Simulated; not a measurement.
# Ca2Pt6O8, a composed functional: a self-consistent calculation at fixed positions

Program: an electronic-structure code (development build), plane waves with its own PAW datasets. The cell is a slab in vacuum. It was generated, and needn't be a real material.

## Input

Lengths are in Å, energies in eV and positions fractional. Keys for the starting density, mixing and convergence are left out.

```yaml
crystal:
  lattice:
    - [8.419313, 0.0, 0.0]
    - [3.680109, 7.107744, 0.0]
    - [0.0, 0.0, 12.216431]
  atoms:
    - { symbol: Ca, position: [0.969951, 0.961563, 0.027196] }
    - { symbol: Ca, position: [0.277089, 0.290843, 0.176203] }
    - { symbol: Pt, position: [0.194404, 0.98385, 0.245829] }
    - { symbol: Pt, position: [0.867023, 0.380772, 0.098619] }
    - { symbol: Pt, position: [0.367505, 0.641772, 0.100494] }
    - { symbol: Pt, position: [0.715339, 0.213441, 0.235898] }
    - { symbol: Pt, position: [0.614517, 0.874898, 0.099437] }
    - { symbol: Pt, position: [0.935169, 0.716656, 0.230218] }
    - { symbol: O, position: [0.947199, 0.978334, 0.23607] }
    - { symbol: O, position: [0.44955, 0.971739, 0.236278] }
    - { symbol: O, position: [0.950703, 0.461787, 0.235859] }
    - { symbol: O, position: [0.440899, 0.482516, 0.244974] }
    - { symbol: O, position: [0.622169, 0.640893, 0.10329] }
    - { symbol: O, position: [0.108436, 0.631323, 0.101721] }
    - { symbol: O, position: [0.61428, 0.125825, 0.099361] }
    - { symbol: O, position: [0.127874, 0.130189, 0.104079] }
kpoints:
  mp_grid: { grid: [3, 3, 1], shift: [0.5, 0.0, 0.0] }
magnetization:
  spin_polarized: false
scf:
  occupations: { method: methfessel_paxton, width: 0.0991 }
  lower_state_search: "off"
hamiltonian:
  pseudopotentials: { kind: paw }
  xc: { exchange: rpbe, correlation: lda }
basis:
  ecutwfc: 420
```

## Result

- Free energy: -84060.7700 eV per cell, -5253.7981 eV per atom (its zero depends on the PAW datasets)
- Energy extrapolated to zero smearing: -84060.7730 eV per cell
- Valence electrons: 176
- k-points at the start of the run: 5
- Spin: not polarised

Electrons near each atom are the smooth valence density's integral over a sphere (radii in Å: Ca 1.40, Pt 1.40, O 0.95). The spheres may overlap, only waves up to 11 Å⁻¹ are summed, and the values aren't ionic charges.

| Atom | Electrons |
|---|---|
| Ca 1 | 8.34 |
| Ca 2 | 8.42 |
| Pt 3 | 16.88 |
| Pt 4 | 16.84 |
| Pt 5 | 16.75 |
| Pt 6 | 16.80 |
| Pt 7 | 17.23 |
| Pt 8 | 16.94 |
| O 9 | 5.67 |
| O 10 | 5.55 |
| O 11 | 5.60 |
| O 12 | 5.46 |
| O 13 | 5.70 |
| O 14 | 5.57 |
| O 15 | 5.59 |
| O 16 | 5.61 |

Long-wave Fourier components of the smooth valence density, as its integral over the cell times exp(-iG·r), in electrons:

| h k l | d, Å | Re | Im |
|---|---|---|---|
| 0 0 1 | 12.216 | 80.5 | -131 |
| 1 0 0 | 7.477 | 11.5 | 10.7 |
| 0 1 0 | 7.108 | 12.2 | 8.56 |
| 1 1 0 | 7.005 | 11.1 | -5.99 |
| 1 0 1 | 6.377 | 4.97 | -1.41 |
| 1 0 -1 | 6.377 | -5.75 | 17.9 |
| 0 1 1 | 6.144 | 1.83 | -0.43 |
| 0 1 -1 | 6.144 | -2.89 | 19.1 |
| 0 0 2 | 6.108 | -44.5 | -86.6 |
| 1 1 1 | 6.077 | 0.99 | -13.9 |
| 1 1 -1 | 6.077 | 4.76 | -1.39 |
| 1 0 2 | 4.730 | -3.53 | 8.49 |
| 1 0 -2 | 4.730 | -17.1 | -1.47 |
| 0 1 2 | 4.633 | -2.12 | 14.3 |

This state isn't known to be the ground state.
